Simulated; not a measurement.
# Pb2Tl3PdZr2S8, r2SCAN: a self-consistent calculation at fixed positions

Program: an electronic-structure code (development build), plane waves with its own PAW datasets. The cell is a crystal's, with a point defect. It was generated, and needn't be a real material.

## Input

Lengths are in Å, energies in eV and positions fractional. Keys for the starting density, mixing and convergence are left out.

```yaml
crystal:
  lattice:
    - [0.032349, 8.054972, 0.077197]
    - [7.697122, -3.997053, -0.007412]
    - [2.178563, -0.051263, -6.555171]
  atoms:
    - { symbol: Pb, position: [0.646606, 0.012631, 0.769578] }
    - { symbol: Pb, position: [0.366227, 0.970893, 0.22702] }
    - { symbol: Tl, position: [0.604395, 0.49181, 0.773016] }
    - { symbol: Tl, position: [0.134154, 0.488709, 0.741962] }
    - { symbol: Tl, position: [0.347211, 0.458982, 0.283332] }
    - { symbol: Pd, position: [0.86049, 0.50275, 0.281788] }
    - { symbol: Zr, position: [0.13844, 0.023723, 0.729423] }
    - { symbol: Zr, position: [0.847578, 0.998302, 0.226797] }
    - { symbol: S, position: [0.219247, 0.200299, 0.003362] }
    - { symbol: S, position: [0.97788, 0.804778, 0.509928] }
    - { symbol: S, position: [0.815121, 0.810332, 0.992996] }
    - { symbol: S, position: [0.016369, 0.174805, 0.523686] }
    - { symbol: S, position: [0.428065, 0.184372, 0.553317] }
    - { symbol: S, position: [0.233351, 0.770853, 0.973546] }
    - { symbol: S, position: [0.532401, 0.781125, 0.469257] }
    - { symbol: S, position: [0.785712, 0.265298, 0.000515] }
kpoints:
  mp_grid: { grid: [3, 3, 3], shift: [0.0, 0.5, 0.0] }
magnetization:
  spin_polarized: false
scf:
  occupations: { method: gaussian, width: 0.0107 }
  lower_state_search: "off"
hamiltonian:
  pseudopotentials: { kind: paw }
  xc: r2scan
basis:
  ecutwfc: 500
```

## Result

- Free energy: -80851.1021 eV per cell, -5053.1939 eV per atom (its zero depends on the PAW datasets)
- Energy extrapolated to zero smearing: -80851.1015 eV per cell
- Valence electrons: 157
- k-points at the start of the run: 14
- Spin: not polarised

Electrons near each atom are the smooth valence density's integral over a sphere (radii in Å: Pb 1.40, Tl 1.40, Pd 1.40, Zr 1.40, S 1.32). The spheres may overlap, only waves up to 11 Å⁻¹ are summed, and the values aren't ionic charges.

| Atom | Electrons |
|---|---|
| Pb 1 | 11.87 |
| Pb 2 | 11.89 |
| Tl 3 | 11.18 |
| Tl 4 | 11.19 |
| Tl 5 | 11.20 |
| Pd 6 | 16.84 |
| Zr 7 | 10.35 |
| Zr 8 | 9.76 |
| S 9 | 5.34 |
| S 10 | 5.28 |
| S 11 | 5.34 |
| S 12 | 5.59 |
| S 13 | 5.48 |
| S 14 | 5.25 |
| S 15 | 5.30 |
| S 16 | 5.26 |

Long-wave Fourier components of the smooth valence density, as its integral over the cell times exp(-iG·r), in electrons:

| h k l | d, Å | Re | Im |
|---|---|---|---|
| 0 1 0 | 7.329 | 5.34 | -3.62 |
| 1 0 0 | 7.099 | 4.96 | 1.41 |
| 1 -1 0 | 7.019 | 1.59 | -2.47 |
| 0 0 1 | 6.563 | -0.83 | -1.93 |
| 0 1 1 | 5.885 | 9.33 | 5.60 |
| 1 -1 -1 | 5.247 | 0.90 | -5.66 |
| 1 0 1 | 5.179 | 3.11 | -0.21 |
| 1 0 -1 | 4.525 | -4.23 | 5.91 |
| 1 -1 1 | 4.441 | -10.8 | 6.38 |
| 0 1 -1 | 4.272 | -0.45 | -5.71 |
| 1 1 0 | 4.202 | -7.84 | -2.87 |
| 1 -2 0 | 4.153 | -0.86 | 9.68 |
| 1 -2 -1 | 4.047 | -12.4 | 0.02 |
| 1 1 1 | 4.045 | -3.08 | 7.90 |

This state isn't known to be the ground state.
